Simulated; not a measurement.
# Cr6Bi2N2, a composed functional: a self-consistent calculation at fixed positions

Program: an electronic-structure code (development build), plane waves with its own PAW datasets. The cell is a crystal's, with a point defect. It was generated, and needn't be a real material.

## Input

Lengths are in Å, energies in eV and positions fractional. Keys for the starting density, mixing and convergence are left out.

```yaml
crystal:
  lattice:
    - [5.759418, 0.023542, 0.055045]
    - [0.023542, 5.735213, -0.106284]
    - [0.041087, -0.079332, 4.327699]
  atoms:
    - { symbol: Cr, position: [0.20715, 0.707023, 0.06999] }
    - { symbol: Cr, position: [0.71337, 0.808777, 0.96034] }
    - { symbol: Cr, position: [0.813053, 0.300398, 0.070417] }
    - { symbol: Bi, position: [0.291624, 0.211956, 0.9046] }
    - { symbol: Cr, position: [0.010852, 0.487137, 0.549232] }
    - { symbol: Bi, position: [0.494021, 0.005216, 0.443912] }
    - { symbol: Cr, position: [0.994044, 0.007676, 0.479167] }
    - { symbol: Cr, position: [0.485941, 0.493786, 0.517841] }
    - { symbol: "N", position: [0.008672, 0.98894, 0.017269] }
    - { symbol: "N", position: [0.495694, 0.495253, 0.035924] }
kpoints:
  mp_grid: { grid: [3, 3, 4], shift: [0.0, 0.0, 0.0] }
magnetization:
  spin_polarized: false
scf:
  occupations: { method: cold, width: 0.0502 }
  lower_state_search: "off"
hamiltonian:
  pseudopotentials: { kind: paw }
  xc:
    exchange: { pbe: { weight: 1.0, kappa: 0.823, mu: 0.1478 } }
    correlation: lda
basis:
  ecutwfc: 420
```

## Result

- Free energy: -45771.1041 eV per cell, -4577.1104 eV per atom (its zero depends on the PAW datasets)
- Energy extrapolated to zero smearing: -45771.1040 eV per cell
- Valence electrons: 124
- k-points at the start of the run: 19
- Spin: not polarised

Electrons near each atom are the smooth valence density's integral over a sphere (radii in Å: Cr 1.40, Bi 1.40, N 1.02). The spheres may overlap, only waves up to 11 Å⁻¹ are summed, and the values aren't ionic charges.

| Atom | Electrons |
|---|---|
| Cr 1 | 13.61 |
| Cr 2 | 13.48 |
| Cr 3 | 13.45 |
| Bi 4 | 13.47 |
| Cr 5 | 13.25 |
| Bi 6 | 13.28 |
| Cr 7 | 13.52 |
| Cr 8 | 13.48 |
| N 9 | 5.05 |
| N 10 | 4.98 |

Long-wave Fourier components of the smooth valence density, as its integral over the cell times exp(-iG·r), in electrons:

| h k l | d, Å | Re | Im |
|---|---|---|---|
| 1 0 0 | 5.758 | 2.25 | -2.58 |
| 0 1 0 | 5.732 | 0.07 | -2.48 |
| 0 0 1 | 4.325 | 4.93 | -2.73 |
| 1 1 0 | 4.080 | 5.34 | 1.63 |
| 1 -1 0 | 4.045 | 4.83 | 4.17 |
| 0 1 -1 | 3.515 | -1.51 | 7.97 |
| 1 0 1 | 3.491 | 3.23 | 2.67 |
| 1 0 -1 | 3.427 | -1.83 | 3.90 |
| 0 1 1 | 3.393 | 4.08 | 0.68 |
| 1 -1 1 | 3.014 | 1.06 | 12.7 |
| 1 1 -1 | 2.987 | 3.54 | 14.2 |
| 1 1 1 | 2.949 | 1.33 | -15.0 |
| 1 -1 -1 | 2.897 | -0.21 | -11.9 |
| 2 0 0 | 2.879 | 12.2 | 3.02 |

This state isn't known to be the ground state.
